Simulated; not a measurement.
# ZnP, PBE: a self-consistent calculation at fixed positions

Program: an electronic-structure code (development build), plane waves with its own PAW datasets. The cell is a known structure type with other elements put in, at an estimated volume. It was generated, and needn't be a real material.

## Input

Lengths are in Å, energies in eV and positions fractional. Keys for the starting density, mixing and convergence are left out.

```yaml
crystal:
  lattice:
    - [0.0, 2.507492, 2.507492]
    - [2.507492, 0.0, 2.507492]
    - [2.507492, 2.507492, 0.0]
  atoms:
    - { symbol: Zn, position: [0.0, 0.0, 0.0] }
    - { symbol: P, position: [0.5, 0.5, 0.5] }
kpoints:
  mp_grid: { grid: [6, 6, 6], shift: [0.0, 0.0, 0.0] }
magnetization:
  spin_polarized: false
scf:
  occupations: { method: fermi_dirac }
  lower_state_search: "off"
hamiltonian:
  pseudopotentials: { kind: paw }
  xc: pbe
basis:
  ecutwfc: 420
```

## Result

- Free energy: -4074.4467 eV per cell, -2037.2234 eV per atom (its zero depends on the PAW datasets)
- Energy extrapolated to zero smearing: -4074.4261 eV per cell
- Valence electrons: 17
- k-points at the start of the run: 16
- Spin: not polarised

Electrons near each atom are the smooth valence density's integral over a sphere (radii in Å: Zn 1.40, P 1.39). The spheres may overlap, only waves up to 11 Å⁻¹ are summed, and the values aren't ionic charges.

| Atom | Electrons |
|---|---|
| Zn 1 | 11.47 |
| P 2 | 4.50 |

Long-wave Fourier components of the smooth valence density, as its integral over the cell times exp(-iG·r), in electrons:

| h k l | d, Å | Re | Im |
|---|---|---|---|
| 0 0 1 | 2.895 | 6.62 | 0.00 |
| 0 1 0 | 2.895 | 6.62 | 0.00 |
| 1 0 0 | 2.895 | 6.62 | 0.00 |
| 1 1 1 | 2.895 | 6.62 | 0.00 |
| 0 1 1 | 2.507 | 8.56 | 0.00 |
| 1 0 1 | 2.507 | 8.56 | 0.00 |
| 1 1 0 | 2.507 | 8.56 | 0.00 |
| 0 1 -1 | 1.773 | 5.75 | 0.00 |
| 1 0 -1 | 1.773 | 5.75 | 0.00 |
| 1 1 2 | 1.773 | 5.75 | 0.00 |
| 1 2 1 | 1.773 | 5.75 | 0.00 |
| 1 -1 0 | 1.773 | 5.75 | 0.00 |
| 2 1 1 | 1.773 | 5.75 | 0.00 |
| 0 1 2 | 1.512 | 5.06 | 0.00 |

This state isn't known to be the ground state.
